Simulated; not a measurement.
# As4Pa2, a composed functional: a self-consistent calculation at fixed positions

Program: an electronic-structure code (development build), plane waves with its own PAW datasets. The cell is strained, with displaced atoms. It was generated, and needn't be a real material.

## Input

Lengths are in Å, energies in eV and positions fractional. Keys for the starting density, mixing and convergence are left out.

```yaml
crystal:
  lattice:
    - [3.997368, -0.074334, 0.12385]
    - [-0.074334, 4.010656, 0.081527]
    - [0.253661, 0.166978, 8.125049]
  atoms:
    - { symbol: As, position: [0.009368, 0.526343, 0.323669] }
    - { symbol: As, position: [0.478209, 0.965148, 0.671797] }
    - { symbol: As, position: [0.993499, 0.011961, 0.989045] }
    - { symbol: As, position: [0.50214, 0.500446, 0.007786] }
    - { symbol: Pa, position: [0.017199, 0.499814, 0.716926] }
    - { symbol: Pa, position: [0.470997, 0.005945, 0.264878] }
kpoints:
  mp_grid: { grid: [5, 5, 3], shift: [0.0, 0.0, 0.5] }
magnetization:
  spin_polarized: false
scf:
  occupations: { method: fermi_dirac, width: 0.0276 }
  lower_state_search: "off"
hamiltonian:
  pseudopotentials: { kind: paw }
  xc: { exchange: { rpw86: 0.44, slater: 0.56 }, correlation: pbesol }
basis:
  ecutwfc: 420
```

## Result

- Free energy: -46128.6057 eV per cell, -7688.1009 eV per atom (its zero depends on the PAW datasets)
- Energy extrapolated to zero smearing: -46128.6027 eV per cell
- Valence electrons: 86
- k-points at the start of the run: 38
- Spin: not polarised

Electrons near each atom are the smooth valence density's integral over a sphere (radii in Å: As 1.40, Pa 1.40). The spheres may overlap, only waves up to 11 Å⁻¹ are summed, and the values aren't ionic charges.

| Atom | Electrons |
|---|---|
| As 1 | 14.33 |
| As 2 | 14.36 |
| As 3 | 14.15 |
| As 4 | 14.16 |
| Pa 5 | 9.77 |
| Pa 6 | 9.78 |

Long-wave Fourier components of the smooth valence density, as its integral over the cell times exp(-iG·r), in electrons:

| h k l | d, Å | Re | Im |
|---|---|---|---|
| 0 0 1 | 8.108 | 11.8 | -0.10 |
| 0 0 2 | 4.054 | -3.94 | -1.52 |
| 0 1 0 | 4.006 | -0.15 | 3.42 |
| 1 0 0 | 3.989 | 0.15 | -3.75 |
| 1 0 1 | 3.673 | -0.24 | -4.41 |
| 0 1 1 | 3.654 | -0.22 | 5.77 |
| 0 1 -1 | 3.532 | 1.09 | -11.6 |
| 1 0 -1 | 3.493 | -0.75 | 8.53 |
| 1 0 2 | 2.938 | -1.08 | 19.0 |
| 0 1 2 | 2.912 | 0.78 | -13.8 |
| 1 -1 0 | 2.884 | -8.52 | 0.32 |
| 0 1 -2 | 2.791 | -0.45 | 8.21 |
| 1 1 0 | 2.773 | -6.90 | -1.83 |
| 1 0 -2 | 2.757 | 0.41 | -12.8 |

This state isn't known to be the ground state.
